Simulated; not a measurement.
# CuSn2As2Ge, r2SCAN: a self-consistent calculation at fixed positions

Program: an electronic-structure code (development build), plane waves with its own PAW datasets. The cell is a crystal's, with a point defect. It was generated, and needn't be a real material.

## Input

Lengths are in Å, energies in eV and positions fractional. Keys for the starting density, mixing and convergence are left out.

```yaml
crystal:
  lattice:
    - [2.10296, 3.687736, 0.091032]
    - [-2.154763, 3.717645, 0.072396]
    - [0.056759, -2.268513, 8.894014]
  atoms:
    - { symbol: Cu, position: [0.030903, 0.01169, 0.008989] }
    - { symbol: Sn, position: [0.216892, 0.231513, 0.608225] }
    - { symbol: Sn, position: [0.834121, 0.827943, 0.385201] }
    - { symbol: As, position: [0.388384, 0.413998, 0.223178] }
    - { symbol: As, position: [0.587722, 0.624409, 0.799674] }
    - { symbol: Ge, position: [0.446388, 0.499704, 0.495113] }
kpoints:
  mp_grid: { grid: [5, 5, 2], shift: [0.5, 0.0, 0.0] }
magnetization:
  spin_polarized: false
scf:
  occupations: { method: fermi_dirac }
  lower_state_search: "off"
hamiltonian:
  pseudopotentials: { kind: paw }
  xc: r2scan
basis:
  ecutwfc: 500
```

## Result

- Free energy: -32734.7328 eV per cell, -5455.7888 eV per atom (its zero depends on the PAW datasets)
- Energy extrapolated to zero smearing: -32734.6780 eV per cell
- Valence electrons: 91
- k-points at the start of the run: 26
- Spin: not polarised

Electrons near each atom are the smooth valence density's integral over a sphere (radii in Å: Cu 1.40, Sn 1.40, As 1.40, Ge 1.40). The spheres may overlap, only waves up to 11 Å⁻¹ are summed, and the values aren't ionic charges.

| Atom | Electrons |
|---|---|
| Cu 1 | 17.93 |
| Sn 2 | 12.37 |
| Sn 3 | 12.48 |
| As 4 | 14.05 |
| As 5 | 13.79 |
| Ge 6 | 13.62 |

Long-wave Fourier components of the smooth valence density, as its integral over the cell times exp(-iG·r), in electrons:

| h k l | d, Å | Re | Im |
|---|---|---|---|
| 0 0 1 | 8.942 | -7.97 | -2.33 |
| 0 0 2 | 4.471 | 10.1 | 2.11 |
| 0 1 0 | 3.685 | -7.20 | -0.09 |
| 1 0 0 | 3.648 | -6.17 | -9.06 |
| 1 1 -1 | 3.643 | -10.8 | -8.42 |
| 1 1 0 | 3.608 | 17.6 | 4.10 |
| 0 1 -1 | 3.566 | 19.9 | 2.17 |
| 1 0 -1 | 3.511 | 17.7 | 5.09 |
| 0 1 1 | 3.268 | 15.5 | 0.45 |
| 1 0 1 | 3.259 | 13.6 | -0.92 |
| 1 1 -2 | 3.180 | 17.7 | -4.05 |
| 1 1 1 | 3.111 | 41.0 | -16.1 |
| 0 1 -2 | 3.033 | 40.6 | -2.07 |
| 1 0 -2 | 2.986 | 40.0 | -2.73 |

This state isn't known to be the ground state.
